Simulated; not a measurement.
# CeO6C3H3Br, PBE: a self-consistent calculation at fixed positions

Program: an electronic-structure code (development build), plane waves with its own PAW datasets. The cell is a crystal's, with a point defect. It was generated, and needn't be a real material.

## Input

Lengths are in Å, energies in eV and positions fractional. Keys for the starting density, mixing and convergence are left out.

```yaml
crystal:
  lattice:
    - [6.016972, 3.389183, 1.563867]
    - [-5.889, 3.197677, 1.49603]
    - [-0.101863, -6.568477, 1.488608]
  atoms:
    - { symbol: Ce, position: [0.153299, 0.151177, 0.151674] }
    - { symbol: O, position: [0.746012, 0.489415, 0.745633] }
    - { symbol: O, position: [0.733704, 0.724398, 0.471539] }
    - { symbol: O, position: [0.487314, 0.744206, 0.747733] }
    - { symbol: O, position: [0.045889, 0.454098, 0.046358] }
    - { symbol: O, position: [0.032843, 0.02945, 0.439138] }
    - { symbol: O, position: [0.445952, 0.03686, 0.037458] }
    - { symbol: C, position: [0.764454, 0.308189, 0.767185] }
    - { symbol: C, position: [0.770984, 0.77511, 0.310629] }
    - { symbol: C, position: [0.311827, 0.771958, 0.773908] }
    - { symbol: H, position: [0.56013, 0.051749, 0.555633] }
    - { symbol: H, position: [0.549455, 0.560326, 0.045385] }
    - { symbol: H, position: [0.04325, 0.555878, 0.550967] }
    - { symbol: Br, position: [0.690625, 0.281384, 0.029589] }
kpoints:
  mp_grid: { grid: [4, 4, 5], shift: [0.0, 0.0, 0.0] }
magnetization:
  spin_polarized: false
scf:
  occupations: { method: fermi_dirac }
  lower_state_search: "off"
hamiltonian:
  pseudopotentials: { kind: paw }
  xc: pbe
basis:
  ecutwfc: 420
```

## Result

- Free energy: -13558.7314 eV per cell, -968.4808 eV per atom (its zero depends on the PAW datasets)
- Energy extrapolated to zero smearing: -13558.4899 eV per cell
- Valence electrons: 70
- k-points at the start of the run: 42
- Spin: not polarised

Electrons near each atom are the smooth valence density's integral over a sphere (radii in Å: Ce 1.40, O 0.95, C 1.06, H 0.66, Br 1.40). The spheres may overlap, only waves up to 11 Å⁻¹ are summed, and the values aren't ionic charges.

| Atom | Electrons |
|---|---|
| Ce 1 | 9.08 |
| O 2 | 5.79 |
| O 3 | 5.81 |
| O 4 | 5.72 |
| O 5 | 5.75 |
| O 6 | 5.84 |
| O 7 | 5.93 |
| C 8 | 4.84 |
| C 9 | 5.03 |
| C 10 | 4.78 |
| H 11 | 0.90 |
| H 12 | 0.86 |
| H 13 | 0.82 |
| Br 14 | 6.71 |

Long-wave Fourier components of the smooth valence density, as its integral over the cell times exp(-iG·r), in electrons:

| h k l | d, Å | Re | Im |
|---|---|---|---|
| 1 -1 0 | 5.950 | 1.74 | -3.39 |
| 1 0 -1 | 5.835 | 3.06 | 4.65 |
| 0 1 -1 | 5.675 | 6.01 | -5.04 |
| 1 0 0 | 4.185 | 0.60 | 7.35 |
| 0 1 0 | 4.135 | 1.05 | -0.14 |
| 0 0 1 | 4.117 | 6.83 | 1.76 |
| 2 -1 -1 | 3.446 | -6.19 | -4.37 |
| 1 -1 -1 | 3.391 | -15.6 | 11.1 |
| 1 -1 1 | 3.380 | -15.9 | -13.6 |
| 1 1 -1 | 3.356 | -10.1 | -10.8 |
| 1 -2 1 | 3.348 | -6.75 | -0.34 |
| 1 1 -2 | 3.286 | -6.13 | 3.96 |
| 2 -1 0 | 2.985 | 14.9 | 2.14 |
| 2 -2 0 | 2.975 | 16.9 | 1.78 |

This state isn't known to be the ground state.
